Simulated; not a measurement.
# KAg2PS4, PBE: a self-consistent calculation at fixed positions

Program: an electronic-structure code (development build), plane waves with its own PAW datasets. The cell is a slab in vacuum. It was generated, and needn't be a real material.

## Input

Lengths are in Å, energies in eV and positions fractional. Keys for the starting density, mixing and convergence are left out.

```yaml
crystal:
  lattice:
    - [6.36516, 0.0, 0.0]
    - [-0.895125, -6.169953, 0.0]
    - [0.0, 0.0, 15.40472]
  atoms:
    - { symbol: K, position: [0.421802, 0.611504, 0.051526] }
    - { symbol: Ag, position: [0.91095, 0.591844, 0.207913] }
    - { symbol: Ag, position: [0.39511, 0.097613, 0.200498] }
    - { symbol: P, position: [0.896551, 0.069999, 0.056883] }
    - { symbol: S, position: [0.011982, 0.191911, 0.153038] }
    - { symbol: S, position: [0.915469, 0.758262, 0.057973] }
    - { symbol: S, position: [0.544743, 0.751082, 0.235185] }
    - { symbol: S, position: [0.570317, 0.141355, 0.06039] }
kpoints:
  mp_grid: { grid: [3, 3, 1], shift: [0.0, 0.0, 0.0] }
magnetization:
  spin_polarized: false
scf:
  occupations: { method: fermi_dirac }
  lower_state_search: "off"
hamiltonian:
  pseudopotentials: { kind: paw }
  xc: pbe
basis:
  ecutwfc: 420
```

## Result

- Free energy: -21082.1299 eV per cell, -2635.2662 eV per atom (its zero depends on the PAW datasets)
- Energy extrapolated to zero smearing: -21082.0935 eV per cell
- Valence electrons: 76
- k-points at the start of the run: 5
- Spin: not polarised

Electrons near each atom are the smooth valence density's integral over a sphere (radii in Å: K 1.40, Ag 1.40, P 1.39, S 1.32). The spheres may overlap, only waves up to 11 Å⁻¹ are summed, and the values aren't ionic charges.

| Atom | Electrons |
|---|---|
| K 1 | 7.83 |
| Ag 2 | 17.84 |
| Ag 3 | 17.94 |
| P 4 | 5.66 |
| S 5 | 5.74 |
| S 6 | 5.51 |
| S 7 | 5.08 |
| S 8 | 5.33 |

Long-wave Fourier components of the smooth valence density, as its integral over the cell times exp(-iG·r), in electrons:

| h k l | d, Å | Re | Im |
|---|---|---|---|
| 0 0 1 | 15.405 | 38.0 | -55.1 |
| 0 0 2 | 7.702 | -19.3 | -40.0 |
| 1 0 0 | 6.299 | -2.85 | 3.28 |
| 0 1 0 | 6.170 | 2.72 | 4.33 |
| 1 0 1 | 5.831 | -0.31 | 3.17 |
| 1 0 -1 | 5.831 | -2.83 | 1.23 |
| 0 1 1 | 5.728 | 4.68 | -0.21 |
| 0 1 -1 | 5.728 | 0.16 | 2.87 |
| 0 0 3 | 5.135 | -20.7 | 7.23 |
| 1 0 2 | 4.876 | -1.04 | 0.88 |
| 1 0 -2 | 4.876 | -2.16 | 2.06 |
| 0 1 2 | 4.816 | -0.99 | -2.86 |
| 0 1 -2 | 4.816 | 2.22 | 3.23 |
| 1 -1 0 | 4.763 | -5.85 | -17.8 |

This state isn't known to be the ground state.
